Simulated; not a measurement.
# CoPt2W, PBE: a self-consistent calculation at fixed positions

Program: an electronic-structure code (development build), plane waves with its own PAW datasets. The cell is a known structure type with other elements put in, at an estimated volume. It was generated, and needn't be a real material.

## Input

Lengths are in Å, energies in eV and positions fractional. Keys for the starting density, mixing and convergence are left out.

```yaml
crystal:
  lattice:
    - [3.968677, 0.0, 0.0]
    - [0.0, 3.968677, 0.0]
    - [0.0, 0.0, 3.892815]
  atoms:
    - { symbol: Co, position: [0.5, 0.5, 0.0] }
    - { symbol: Pt, position: [0.0, 0.5, 0.5] }
    - { symbol: Pt, position: [0.5, 0.0, 0.5] }
    - { symbol: W, position: [0.0, 0.0, 0.0] }
kpoints:
  mp_grid: { grid: [5, 5, 5], shift: [0.0, 0.0, 0.5] }
magnetization:
  spin_polarized: false
scf:
  occupations: { method: fermi_dirac, width: 0.0627 }
  lower_state_search: "off"
hamiltonian:
  pseudopotentials: { kind: paw }
  xc: pbe
basis:
  ecutwfc: 420
```

## Result

- Free energy: -40556.9939 eV per cell, -10139.2485 eV per atom (its zero depends on the PAW datasets)
- Energy extrapolated to zero smearing: -40556.9543 eV per cell
- Valence electrons: 67
- k-points at the start of the run: 18
- Spin: not polarised

Electrons near each atom are the smooth valence density's integral over a sphere (radii in Å: Co 1.39, Pt 1.40, W 1.40). The spheres may overlap, only waves up to 11 Å⁻¹ are summed, and the values aren't ionic charges.

| Atom | Electrons |
|---|---|
| Co 1 | 16.61 |
| Pt 2 | 17.07 |
| Pt 3 | 17.07 |
| W 4 | 12.25 |

Long-wave Fourier components of the smooth valence density, as its integral over the cell times exp(-iG·r), in electrons:

| h k l | d, Å | Re | Im |
|---|---|---|---|
| 0 1 0 | 3.969 | -4.79 | 0.00 |
| 1 0 0 | 3.969 | -4.79 | 0.00 |
| 0 0 1 | 3.893 | -2.96 | 0.00 |
| 1 1 0 | 2.806 | -1.45 | 0.00 |
| 1 -1 0 | 2.806 | -1.45 | 0.00 |
| 0 1 1 | 2.779 | -5.47 | 0.00 |
| 0 1 -1 | 2.779 | -5.47 | 0.00 |
| 1 0 1 | 2.779 | -5.47 | 0.00 |
| 1 0 -1 | 2.779 | -5.47 | 0.00 |
| 1 1 1 | 2.276 | 31.1 | 0.00 |
| 1 1 -1 | 2.276 | 31.1 | 0.00 |
| 1 -1 1 | 2.276 | 31.1 | 0.00 |
| 1 -1 -1 | 2.276 | 31.1 | 0.00 |
| 0 2 0 | 1.984 | 25.8 | 0.00 |

This state isn't known to be the ground state.
